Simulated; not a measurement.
# Cu2Si2Ho2, r2SCAN: a self-consistent calculation at fixed positions

Program: an electronic-structure code (development build), plane waves with its own PAW datasets. The cell matches entry 1542218 of the Crystallography Open Database, at 1.046 times its volume per atom.

## Input

Lengths are in Å, energies in eV and positions fractional. Keys for the starting density, mixing and convergence are left out.

```yaml
crystal:
  lattice:
    - [4.200049, 0.0, 0.0]
    - [-2.100025, 3.637352, 0.0]
    - [0.0, 0.0, 7.467093]
  atoms:
    - { symbol: Cu, position: [0.3333, 0.6667, 0.25] }
    - { symbol: Cu, position: [0.6666, 0.3333, 0.75] }
    - { symbol: Si, position: [0.3333, 0.6667, 0.75] }
    - { symbol: Si, position: [0.6666, 0.3333, 0.25] }
    - { symbol: Ho, position: [0.0, 0.0, 0.0] }
    - { symbol: Ho, position: [0.0, 0.0, 0.5] }
kpoints:
  mp_grid: { grid: [5, 5, 3], shift: [0.0, 0.0, 0.0] }
magnetization:
  spin_polarized: false
scf:
  occupations: { method: fermi_dirac, width: 0.0893 }
  lower_state_search: standard
hamiltonian:
  pseudopotentials: { kind: paw }
  xc: r2scan
basis:
  ecutwfc: 500
```

## Result

- Free energy: -37200.1700 eV per cell, -6200.0283 eV per atom (its zero depends on the PAW datasets)
- Energy extrapolated to zero smearing: -37199.8421 eV per cell
- Valence electrons: 88
- k-points at the start of the run: 18
- Spin: not polarised

Electrons near each atom are the smooth valence density's integral over a sphere (radii in Å: Cu 1.40, Si 1.40, Ho 1.40). The spheres may overlap, only waves up to 11 Å⁻¹ are summed, and the values aren't ionic charges.

| Atom | Electrons |
|---|---|
| Cu 1 | 18.76 |
| Cu 2 | 18.76 |
| Si 3 | 3.46 |
| Si 4 | 3.46 |
| Ho 5 | 18.89 |
| Ho 6 | 18.89 |

Long-wave Fourier components of the smooth valence density, as its integral over the cell times exp(-iG·r), in electrons:

| h k l | d, Å | Re | Im |
|---|---|---|---|
| 0 0 2 | 3.733 | -4.58 | 0.00 |
| 0 1 0 | 3.637 | 12.9 | 0.00 |
| 1 0 0 | 3.637 | 12.9 | -0.01 |
| 1 -1 0 | 3.637 | 12.9 | -0.01 |
| 0 1 1 | 3.270 | 23.8 | 0.00 |
| 0 1 -1 | 3.270 | -23.8 | 0.00 |
| 1 0 1 | 3.270 | -23.8 | -0.01 |
| 1 0 -1 | 3.270 | 23.8 | 0.01 |
| 1 -1 1 | 3.270 | 23.8 | 0.01 |
| 1 -1 -1 | 3.270 | -23.8 | -0.01 |
| 0 1 2 | 2.605 | 38.5 | 0.00 |
| 0 1 -2 | 2.605 | 38.5 | 0.00 |
| 1 0 2 | 2.605 | 38.6 | 0.00 |
| 1 0 -2 | 2.605 | 38.6 | 0.00 |

This state isn't known to be the ground state.
